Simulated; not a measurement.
# Au2Si2Cs2, a composed functional: a self-consistent calculation at fixed positions

Program: an electronic-structure code (development build), plane waves with its own PAW datasets. The cell is a known structure type with other elements put in, at an estimated volume. It was generated, and needn't be a real material.

## Input

Lengths are in Å, energies in eV and positions fractional. Keys for the starting density, mixing and convergence are left out.

```yaml
crystal:
  lattice:
    - [4.753764, 0.0, 0.0]
    - [-2.376882, 4.116884, 0.0]
    - [0.0, 0.0, 8.711258]
  atoms:
    - { symbol: Au, position: [0.3333, 0.6667, 0.25] }
    - { symbol: Au, position: [0.6666, 0.3333, 0.75] }
    - { symbol: Si, position: [0.3333, 0.6667, 0.75] }
    - { symbol: Si, position: [0.6666, 0.3333, 0.25] }
    - { symbol: Cs, position: [0.0, 0.0, 0.0] }
    - { symbol: Cs, position: [0.0, 0.0, 0.5] }
kpoints:
  mp_grid: { grid: [5, 5, 2], shift: [0.0, 0.0, 0.5] }
magnetization:
  spin_polarized: false
scf:
  occupations: { method: cold, width: 0.0171 }
  lower_state_search: "off"
hamiltonian:
  pseudopotentials: { kind: paw }
  xc: { exchange: r2scan, correlation: pbesol }
basis:
  ecutwfc: 500
```

## Result

- Free energy: -39027.1665 eV per cell, -6504.5277 eV per atom (its zero depends on the PAW datasets)
- Energy extrapolated to zero smearing: -39027.1659 eV per cell
- Valence electrons: 64
- k-points at the start of the run: 9
- Spin: not polarised

Electrons near each atom are the smooth valence density's integral over a sphere (radii in Å: Au 1.40, Si 1.40, Cs 1.40). The spheres may overlap, only waves up to 11 Å⁻¹ are summed, and the values aren't ionic charges.

| Atom | Electrons |
|---|---|
| Au 1 | 17.81 |
| Au 2 | 17.81 |
| Si 3 | 2.96 |
| Si 4 | 2.96 |
| Cs 5 | 6.74 |
| Cs 6 | 6.74 |

Long-wave Fourier components of the smooth valence density, as its integral over the cell times exp(-iG·r), in electrons:

| h k l | d, Å | Re | Im |
|---|---|---|---|
| 0 0 2 | 4.356 | -24.2 | 0.00 |
| 0 1 0 | 4.117 | -6.86 | 0.00 |
| 1 0 0 | 4.117 | -6.87 | -0.01 |
| 1 -1 0 | 4.117 | -6.87 | -0.01 |
| 0 1 1 | 3.722 | 21.0 | 0.00 |
| 0 1 -1 | 3.722 | -21.0 | 0.00 |
| 1 0 1 | 3.722 | -21.0 | -0.01 |
| 1 0 -1 | 3.722 | 21.0 | 0.01 |
| 1 -1 1 | 3.722 | 21.0 | 0.01 |
| 1 -1 -1 | 3.722 | -21.0 | -0.01 |
| 0 1 2 | 2.992 | 18.6 | 0.00 |
| 0 1 -2 | 2.992 | 18.6 | 0.00 |
| 1 0 2 | 2.992 | 18.7 | 0.00 |
| 1 0 -2 | 2.992 | 18.7 | 0.00 |

This state isn't known to be the ground state.
